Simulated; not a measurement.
# Rh2DySi2, a composed functional +U: a self-consistent calculation at fixed positions

Program: an electronic-structure code (development build), plane waves with its own PAW datasets. The cell is a known structure type with other elements put in, at an estimated volume. It was generated, and needn't be a real material.

## Input

Lengths are in Å, energies in eV and positions fractional. Keys for the starting density, mixing and convergence are left out.

```yaml
crystal:
  lattice:
    - [0.0, 4.055552, 0.0]
    - [4.055552, 0.0, 0.0]
    - [2.027776, 2.027776, -5.065753]
  atoms:
    - { symbol: Rh, position: [0.75, 0.25, 0.5] }
    - { symbol: Rh, position: [0.25, 0.75, 0.5] }
    - { symbol: Dy, position: [0.0, 0.0, 0.0] }
    - { symbol: Si, position: [0.375, 0.375, 0.25] }
    - { symbol: Si, position: [0.625, 0.625, 0.75] }
kpoints:
  mp_grid: { grid: [5, 5, 4], shift: [0.0, 0.0, 0.0] }
magnetization:
  spin_polarized: false
scf:
  occupations: { method: fermi_dirac }
hamiltonian:
  pseudopotentials: { kind: paw }
  xc: { exchange: slater, correlation: pbe }
  hubbard:
    projectors: all-electron-ortho-atomic
    sites: [{ species: Dy, l: f, u_eff: 4.81 }]
basis:
  ecutwfc: 420
```

## Result

- Free energy: -23960.1032 eV per cell, -4792.0206 eV per atom (its zero depends on the PAW datasets)
- Energy extrapolated to zero smearing: -23960.0642 eV per cell
- Valence electrons: 62
- k-points at the start of the run: 33
- Spin: not polarised

Electrons near each atom are the smooth valence density's integral over a sphere (radii in Å: Rh 1.40, Dy 1.40, Si 1.40). The spheres may overlap, only waves up to 11 Å⁻¹ are summed, and the values aren't ionic charges.

| Atom | Electrons |
|---|---|
| Rh 1 | 16.54 |
| Rh 2 | 16.54 |
| Dy 3 | 17.95 |
| Si 4 | 3.82 |
| Si 5 | 3.82 |

Eigenvalues of the Hubbard occupation matrices (for one spin):

- Dy 3 4f: 0.00 0.00 0.97 0.97 0.98 0.98 0.99

Long-wave Fourier components of the smooth valence density, as its integral over the cell times exp(-iG·r), in electrons:

| h k l | d, Å | Re | Im |
|---|---|---|---|
| 0 0 1 | 5.066 | -12.0 | 0.00 |
| 0 1 0 | 3.765 | 12.2 | 0.00 |
| 0 1 1 | 3.765 | 12.2 | 0.00 |
| 1 0 0 | 3.765 | 12.2 | 0.00 |
| 1 0 1 | 3.765 | 12.2 | 0.00 |
| 1 1 1 | 2.868 | -6.39 | 0.00 |
| 1 -1 0 | 2.868 | -6.40 | 0.00 |
| 0 1 2 | 2.595 | 12.2 | 0.00 |
| 0 1 -1 | 2.595 | 12.2 | 0.00 |
| 1 0 2 | 2.595 | 12.2 | 0.00 |
| 1 0 -1 | 2.595 | 12.2 | 0.00 |
| 0 0 2 | 2.533 | 27.9 | 0.00 |
| 1 1 0 | 2.496 | 28.7 | 0.00 |
| 1 1 2 | 2.496 | 28.7 | 0.00 |

This state isn't known to be the ground state.
